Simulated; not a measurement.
# Mg2ZnTe4, PBE: a self-consistent calculation at fixed positions

Program: an electronic-structure code (development build), plane waves with its own PAW datasets. The cell is a known structure type with other elements put in, then strained and with its atoms displaced. It was generated, and needn't be a real material.

## Input

Lengths are in Å, energies in eV and positions fractional. Keys for the starting density, mixing and convergence are left out.

```yaml
crystal:
  lattice:
    - [-0.052558, 5.992106, -0.025068]
    - [5.99847, -0.052558, -0.006506]
    - [2.979582, 2.995303, -6.070132]
  atoms:
    - { symbol: Mg, position: [0.481249, 0.524017, 0.004099] }
    - { symbol: Zn, position: [0.98261, 0.017345, 0.010176] }
    - { symbol: Mg, position: [0.746067, 0.202978, 0.489225] }
    - { symbol: Te, position: [0.353521, 0.322159, 0.786472] }
    - { symbol: Te, position: [0.658477, 0.157627, 0.214527] }
    - { symbol: Te, position: [0.815475, 0.897671, 0.79323] }
    - { symbol: Te, position: [0.079649, 0.626371, 0.241798] }
kpoints:
  mp_grid: { grid: [4, 4, 3], shift: [0.5, 0.0, 0.0] }
magnetization:
  spin_polarized: false
scf:
  occupations: { method: fermi_dirac }
  lower_state_search: "off"
hamiltonian:
  pseudopotentials: { kind: paw }
  xc: pbe
basis:
  ecutwfc: 420
```

## Result

- Free energy: -35086.6595 eV per cell, -5012.3799 eV per atom (its zero depends on the PAW datasets)
- Energy extrapolated to zero smearing: -35086.5477 eV per cell
- Valence electrons: 96
- k-points at the start of the run: 24
- Spin: not polarised

Electrons near each atom are the smooth valence density's integral over a sphere (radii in Å: Mg 1.40, Zn 1.40, Te 1.40). The spheres may overlap, only waves up to 11 Å⁻¹ are summed, and the values aren't ionic charges.

| Atom | Electrons |
|---|---|
| Mg 1 | 9.30 |
| Zn 2 | 11.83 |
| Mg 3 | 9.38 |
| Te 4 | 14.23 |
| Te 5 | 14.36 |
| Te 6 | 14.33 |
| Te 7 | 14.24 |

Long-wave Fourier components of the smooth valence density, as its integral over the cell times exp(-iG·r), in electrons:

| h k l | d, Å | Re | Im |
|---|---|---|---|
| 0 0 1 | 6.054 | 21.3 | -2.03 |
| 1 0 1 | 5.388 | 4.34 | -13.2 |
| 0 1 1 | 5.379 | 4.02 | 12.0 |
| 0 1 0 | 5.370 | 7.16 | -13.7 |
| 1 0 0 | 5.352 | 3.34 | 15.1 |
| 1 -1 0 | 4.276 | 8.21 | 6.61 |
| 1 1 1 | 4.202 | 9.75 | -4.93 |
| 1 -1 1 | 3.500 | 19.6 | 42.2 |
| 1 -1 -1 | 3.486 | 31.1 | -36.5 |
| 1 1 2 | 3.464 | 24.3 | -39.5 |
| 1 1 0 | 3.440 | 17.8 | 41.4 |
| 1 0 2 | 3.361 | 0.35 | 3.75 |
| 0 1 2 | 3.352 | 1.42 | -3.23 |
| 0 1 -1 | 3.345 | -0.10 | 0.48 |

This state isn't known to be the ground state.
